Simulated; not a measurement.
# O6Sr4Cu2, PBE +U: a self-consistent calculation at fixed positions

Program: an electronic-structure code (development build), plane waves with its own PAW datasets. The cell matches entry 1530992 of the Crystallography Open Database, at 1.003 times its volume per atom.

## Input

Lengths are in Å, energies in eV and positions fractional. Keys for the starting density, mixing and convergence are left out.

```yaml
crystal:
  lattice:
    - [-6.36493933, 1.96004073, 1.75347039]
    - [6.36493933, -1.96004073, 1.75347039]
    - [12.72987867, 3.92008146, -3.50694077]
  atoms:
    - { symbol: O, position: [0.0, 0.0, 0.0] }
    - { symbol: O, position: [0.0, 0.0, 0.5] }
    - { symbol: Sr, position: [0.5, 0.3521, 0.42605] }
    - { symbol: Sr, position: [0.5, 0.3521, 0.92605] }
    - { symbol: Sr, position: [0.5, 0.6479, 0.07395] }
    - { symbol: Sr, position: [0.5, 0.6479, 0.57395] }
    - { symbol: Cu, position: [0.5, 0.0, 0.25] }
    - { symbol: Cu, position: [0.5, 0.0, 0.75] }
    - { symbol: O, position: [0.5, 0.1547, 0.32735] }
    - { symbol: O, position: [0.5, 0.1547, 0.82735] }
    - { symbol: O, position: [0.5, 0.8453, 0.17265] }
    - { symbol: O, position: [0.5, 0.8453, 0.67265] }
kpoints:
  mp_grid: { grid: [7, 5, 3], shift: [0.5, 0.5, 0.0] }
magnetization:
  spin_polarized: true
scf:
  occupations: { method: fermi_dirac }
hamiltonian:
  pseudopotentials: { kind: paw }
  xc: pbe
  hubbard:
    projectors: atomic
    sites: [{ species: Cu, l: d, u: 4.81, j: 0.66 }]
basis:
  ecutwfc: 420
```

## Result

- Free energy: -30840.5677 eV per cell, -2570.0473 eV per atom (its zero depends on the PAW datasets)
- Energy extrapolated to zero smearing: -30840.5635 eV per cell
- Valence electrons: 114
- k-points at the start of the run: 53 (the crystal's symmetry wasn't imposed)
- Spin: collinear
- Total spin moment of the cell: about 0.0 μB

Electrons near each atom are the smooth valence density's integral over a sphere (radii in Å: O 0.95, Sr 1.40, Cu 1.40). The spheres may overlap, only waves up to 11 Å⁻¹ are summed, and the values aren't ionic charges. The spin moments are the program's own, from other spheres that don't overlap.

| Atom | Electrons | Spin moment, μB |
|---|---|---|
| O 1 | 5.66 | 0.00 |
| O 2 | 5.66 | 0.00 |
| Sr 3 | 8.15 | 0.00 |
| Sr 4 | 8.15 | 0.00 |
| Sr 5 | 8.15 | 0.00 |
| Sr 6 | 8.15 | 0.00 |
| Cu 7 | 19.09 | 0.31 |
| Cu 8 | 19.09 | -0.31 |
| O 9 | 5.62 | 0.06 |
| O 10 | 5.62 | -0.06 |
| O 11 | 5.62 | 0.06 |
| O 12 | 5.62 | -0.06 |

Long-wave Fourier components of the smooth valence density, as its integral over the cell times exp(-iG·r), in electrons:

| h k l | d, Å | Re | Im |
|---|---|---|---|
| 1 -1 -2 | 6.365 | 29.2 | 0.00 |
| 0 0 2 | 3.747 | -18.7 | 0.00 |
| 1 -1 0 | 3.747 | -18.7 | 0.00 |
| 0 1 0 | 3.381 | 38.4 | 0.00 |
| 1 0 -2 | 3.381 | 38.4 | 0.00 |
| 2 -2 -4 | 3.183 | 8.20 | 0.00 |
| 1 -1 -4 | 2.879 | -19.0 | 0.00 |
| 2 -2 -2 | 2.879 | -19.0 | 0.00 |
| 1 -2 -2 | 2.703 | 34.8 | 0.00 |
| 2 -1 -4 | 2.703 | 34.8 | 0.00 |
| 1 0 0 | 2.614 | -50.9 | 0.00 |
| 0 1 -2 | 2.614 | -50.9 | 0.00 |
| 0 1 2 | 2.418 | -8.80 | 0.00 |
| 2 -1 -2 | 2.418 | -8.80 | 0.00 |

This state isn't known to be the ground state.
